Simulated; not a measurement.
# Se2Y2, a composed functional: a self-consistent calculation at fixed positions

Program: an electronic-structure code (development build), plane waves with its own PAW datasets. The cell is a crystal's, with a point defect. It was generated, and needn't be a real material.

## Input

Lengths are in Å, energies in eV and positions fractional. Keys for the starting density, mixing and convergence are left out.

```yaml
crystal:
  lattice:
    - [-2.900659, 5.754208, 2.761616]
    - [2.842164, -0.083535, 2.870191]
    - [2.79156, 2.83902, -0.032932]
  atoms:
    - { symbol: Se, position: [0.006878, 0.004597, 0.029385] }
    - { symbol: "Y", position: [0.483319, 0.485471, 0.054887] }
    - { symbol: Se, position: [0.256428, 0.773916, 0.470641] }
    - { symbol: "Y", position: [0.768862, 0.257389, 0.483803] }
kpoints:
  mp_grid: { grid: [3, 5, 6], shift: [0.0, 0.0, 0.5] }
magnetization:
  spin_polarized: false
scf:
  occupations: { method: gaussian, width: 0.2713 }
  lower_state_search: "off"
hamiltonian:
  pseudopotentials: { kind: paw }
  xc:
    exchange: { pbe: { weight: 1.0, kappa: 0.478, mu: 0.1585 } }
    correlation: { pbe: { weight: 1.0, beta: 0.0705 } }
basis:
  ecutwfc: 420
```

## Result

- Free energy: -18474.5450 eV per cell, -4618.6362 eV per atom (its zero depends on the PAW datasets)
- Energy extrapolated to zero smearing: -18474.4649 eV per cell
- Valence electrons: 54
- k-points at the start of the run: 45
- Spin: not polarised

Electrons near each atom are the smooth valence density's integral over a sphere (radii in Å: Se 1.40, Y 1.40). The spheres may overlap, only waves up to 11 Å⁻¹ are summed, and the values aren't ionic charges.

| Atom | Electrons |
|---|---|
| Se 1 | 15.06 |
| Y 2 | 9.14 |
| Se 3 | 15.09 |
| Y 4 | 9.09 |

Long-wave Fourier components of the smooth valence density, as its integral over the cell times exp(-iG·r), in electrons:

| h k l | d, Å | Re | Im |
|---|---|---|---|
| 1 0 0 | 6.574 | 6.02 | -7.13 |
| 0 1 0 | 3.491 | 7.29 | 4.73 |
| 1 0 1 | 3.462 | 3.84 | 4.45 |
| 0 1 1 | 3.394 | 5.75 | -6.75 |
| 1 -1 0 | 3.370 | 0.09 | -0.89 |
| 0 0 1 | 3.292 | -0.31 | -6.88 |
| 2 0 0 | 3.287 | 0.06 | 2.83 |
| 1 1 1 | 3.242 | -0.42 | -3.28 |
| 2 0 1 | 2.877 | 30.7 | -3.08 |
| 1 1 0 | 2.858 | 30.6 | -2.62 |
| 1 -1 -1 | 2.831 | 30.0 | 1.85 |
| 2 -1 0 | 2.670 | 3.99 | 4.50 |
| 1 0 -1 | 2.604 | 7.03 | 4.78 |
| 2 1 1 | 2.585 | 4.70 | 2.81 |

This state isn't known to be the ground state.
